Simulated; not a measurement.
# Hf2Si2Se2, a composed functional: a self-consistent calculation at fixed positions

Program: an electronic-structure code (development build), plane waves with its own PAW datasets. The cell is a known structure type with other elements put in, at an estimated volume. It was generated, and needn't be a real material.

## Input

Lengths are in Å, energies in eV and positions fractional. Keys for the starting density, mixing and convergence are left out.

```yaml
crystal:
  lattice:
    - [3.510073, 0.0, 0.0]
    - [0.0, 3.510073, 0.0]
    - [0.0, 0.0, 9.305998]
  atoms:
    - { symbol: Hf, position: [0.0, 0.5, 0.217] }
    - { symbol: Hf, position: [0.5, 0.0, 0.783] }
    - { symbol: Si, position: [0.0, 0.0, 0.0] }
    - { symbol: Si, position: [0.5, 0.5, 0.0] }
    - { symbol: Se, position: [0.0, 0.5, 0.645] }
    - { symbol: Se, position: [0.5, 0.0, 0.355] }
kpoints:
  mp_grid: { grid: [5, 5, 2], shift: [0.5, 0.5, 0.5] }
magnetization:
  spin_polarized: false
scf:
  occupations: { method: fermi_dirac, width: 0.0233 }
  lower_state_search: "off"
hamiltonian:
  pseudopotentials: { kind: paw }
  xc:
    exchange: { pbe: { weight: 1.0, kappa: 0.489, mu: 0.1419 } }
    correlation: lda
basis:
  ecutwfc: 420
```

## Result

- Free energy: -43577.7158 eV per cell, -7262.9526 eV per atom (its zero depends on the PAW datasets)
- Energy extrapolated to zero smearing: -43577.7158 eV per cell
- Valence electrons: 92
- k-points at the start of the run: 6
- Spin: not polarised

Electrons near each atom are the smooth valence density's integral over a sphere (radii in Å: Hf 1.40, Si 1.40, Se 1.40). The spheres may overlap, only waves up to 11 Å⁻¹ are summed, and the values aren't ionic charges.

| Atom | Electrons |
|---|---|
| Hf 1 | 24.08 |
| Hf 2 | 24.08 |
| Si 3 | 3.88 |
| Si 4 | 3.88 |
| Se 5 | 15.15 |
| Se 6 | 15.15 |

Long-wave Fourier components of the smooth valence density, as its integral over the cell times exp(-iG·r), in electrons:

| h k l | d, Å | Re | Im |
|---|---|---|---|
| 0 0 1 | 9.306 | -1.49 | 0.00 |
| 0 0 2 | 4.653 | -41.2 | 0.00 |
| 0 1 1 | 3.284 | 0.00 | 17.7 |
| 0 1 -1 | 3.284 | 0.00 | -17.7 |
| 1 0 1 | 3.284 | 0.00 | -17.7 |
| 1 0 -1 | 3.284 | 0.00 | 17.7 |
| 0 0 3 | 3.102 | 1.93 | 0.00 |
| 0 1 2 | 2.802 | 0.00 | 33.8 |
| 0 1 -2 | 2.802 | 0.00 | -33.8 |
| 1 0 2 | 2.802 | 0.00 | -33.8 |
| 1 0 -2 | 2.802 | 0.00 | 33.8 |
| 1 1 0 | 2.482 | -47.9 | 0.00 |
| 1 -1 0 | 2.482 | -47.9 | 0.00 |
| 1 1 1 | 2.398 | 6.20 | 0.00 |

This state isn't known to be the ground state.
